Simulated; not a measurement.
# Rh3Pa, r2SCAN with spin-orbit coupling: a self-consistent calculation at fixed positions

Program: an electronic-structure code (development build), plane waves with its own PAW datasets. The cell is strained, with displaced atoms. It was generated, and needn't be a real material.

## Input

Lengths are in Å, energies in eV and positions fractional. Keys for the starting density, mixing and convergence are left out.

```yaml
crystal:
  lattice:
    - [4.086993, 0.067669, -0.079806]
    - [0.067669, 4.209523, 0.038337]
    - [-0.079806, 0.038337, 4.115645]
  atoms:
    - { symbol: Rh, position: [0.00098, 0.500713, 0.447287] }
    - { symbol: Rh, position: [0.498299, 0.017341, 0.493202] }
    - { symbol: Rh, position: [0.561001, 0.496383, 0.038189] }
    - { symbol: Pa, position: [0.007927, 0.999533, 0.991555] }
kpoints:
  mp_grid: { grid: [5, 4, 5], shift: [0.0, 0.0, 0.5] }
magnetization:
  noncollinear: true
  spin_orbit: true
scf:
  occupations: { method: fermi_dirac }
hamiltonian:
  pseudopotentials: { kind: paw_fr }
  xc: r2scan
basis:
  ecutwfc: 500
```

## Result

- Free energy: -32855.2013 eV per cell, -8213.8003 eV per atom (its zero depends on the PAW datasets)
- Energy extrapolated to zero smearing: -32855.1343 eV per cell
- Valence electrons: 64
- k-points at the start of the run: 51
- Spin: spinor wavefunctions, with every site's spin moment under 0.01 μB

Electrons near each atom are the smooth valence density's integral over a sphere (radii in Å: Rh 1.40, Pa 1.40). The spheres may overlap, only waves up to 11 Å⁻¹ are summed, and the values aren't ionic charges.

| Atom | Electrons |
|---|---|
| Rh 1 | 16.41 |
| Rh 2 | 16.33 |
| Rh 3 | 16.42 |
| Pa 4 | 9.78 |

Long-wave Fourier components of the smooth valence density, as its integral over the cell times exp(-iG·r), in electrons:

| h k l | d, Å | Re | Im |
|---|---|---|---|
| 0 1 0 | 4.207 | -5.94 | -1.67 |
| 0 0 1 | 4.113 | -5.58 | -7.61 |
| 1 0 0 | 4.083 | -4.98 | 4.35 |
| 1 1 0 | 2.980 | -6.74 | -2.83 |
| 0 1 1 | 2.970 | -6.40 | 6.64 |
| 1 0 -1 | 2.956 | -5.39 | 4.33 |
| 0 1 -1 | 2.913 | -6.20 | -4.80 |
| 1 -1 0 | 2.883 | -6.86 | -5.55 |
| 1 0 1 | 2.842 | -3.62 | 3.26 |
| 1 1 -1 | 2.430 | 28.2 | -5.46 |
| 1 -1 -1 | 2.408 | 27.9 | -3.87 |
| 1 1 1 | 2.396 | 26.4 | -2.58 |
| 1 -1 1 | 2.316 | 24.8 | -0.95 |
| 0 2 0 | 2.104 | 23.2 | -1.29 |

This state isn't known to be the ground state.
